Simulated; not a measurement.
# Sm2Ni2Al8, r2SCAN: a self-consistent calculation at fixed positions

Program: an electronic-structure code (development build), plane waves with its own PAW datasets. The cell is strained, with displaced atoms. It was generated, and needn't be a real material.

## Input

Lengths are in Å, energies in eV and positions fractional. Keys for the starting density, mixing and convergence are left out.

```yaml
crystal:
  lattice:
    - [4.169638, 0.03349, -0.091499]
    - [2.021099, -7.915214, 0.081789]
    - [0.147702, 0.108205, -6.583726]
  atoms:
    - { symbol: Sm, position: [0.382402, 0.233871, 0.748772] }
    - { symbol: Sm, position: [0.630578, 0.758477, 0.243903] }
    - { symbol: Ni, position: [0.723361, 0.554893, 0.755908] }
    - { symbol: Ni, position: [0.282675, 0.447845, 0.269695] }
    - { symbol: Al, position: [0.203544, 0.619925, 0.940175] }
    - { symbol: Al, position: [0.820062, 0.382875, 0.462929] }
    - { symbol: Al, position: [0.809032, 0.373244, 0.033639] }
    - { symbol: Al, position: [0.165177, 0.627589, 0.531582] }
    - { symbol: Al, position: [0.583643, 0.857551, 0.747267] }
    - { symbol: Al, position: [0.417363, 0.168782, 0.25107] }
    - { symbol: Al, position: [0.999983, 0.001592, 0.998407] }
    - { symbol: Al, position: [0.002771, 0.990997, 0.50165] }
kpoints:
  mp_grid: { grid: [5, 3, 3], shift: [0.0, 0.0, 0.0] }
magnetization:
  spin_polarized: false
scf:
  occupations: { method: fermi_dirac }
  lower_state_search: standard
hamiltonian:
  pseudopotentials: { kind: paw }
  xc: r2scan
basis:
  ecutwfc: 500
```

## Result

- Free energy: -32526.1076 eV per cell, -2710.5090 eV per atom (its zero depends on the PAW datasets)
- Energy extrapolated to zero smearing: -32525.9358 eV per cell
- Valence electrons: 92
- k-points at the start of the run: 23
- Spin: not polarised

Electrons near each atom are the smooth valence density's integral over a sphere (radii in Å: Sm 1.40, Ni 1.38, Al 1.40). The spheres may overlap, only waves up to 11 Å⁻¹ are summed, and the values aren't ionic charges.

| Atom | Electrons |
|---|---|
| Sm 1 | 13.79 |
| Sm 2 | 13.75 |
| Ni 3 | 18.02 |
| Ni 4 | 18.06 |
| Al 5 | 2.21 |
| Al 6 | 2.26 |
| Al 7 | 2.20 |
| Al 8 | 2.34 |
| Al 9 | 2.09 |
| Al 10 | 2.13 |
| Al 11 | 1.95 |
| Al 12 | 1.94 |

Long-wave Fourier components of the smooth valence density, as its integral over the cell times exp(-iG·r), in electrons:

| h k l | d, Å | Re | Im |
|---|---|---|---|
| 0 1 0 | 7.928 | -29.8 | 0.26 |
| 0 0 1 | 6.576 | -1.21 | 0.46 |
| 0 1 -1 | 5.143 | -8.86 | 0.38 |
| 0 1 1 | 4.984 | 11.5 | 1.82 |
| 1 0 0 | 4.044 | -19.1 | 0.75 |
| 1 1 0 | 4.015 | -19.2 | 0.64 |
| 0 2 0 | 3.964 | 4.07 | -1.20 |
| 1 0 1 | 3.526 | -15.0 | 2.65 |
| 1 1 1 | 3.480 | 16.0 | -3.35 |
| 0 2 -1 | 3.444 | -21.7 | -1.68 |
| 1 1 -1 | 3.376 | -15.7 | -2.12 |
| 1 0 -1 | 3.369 | 14.7 | 2.62 |
| 0 2 1 | 3.348 | 18.9 | -1.27 |
| 1 -1 0 | 3.296 | 25.0 | -1.02 |

This state isn't known to be the ground state.
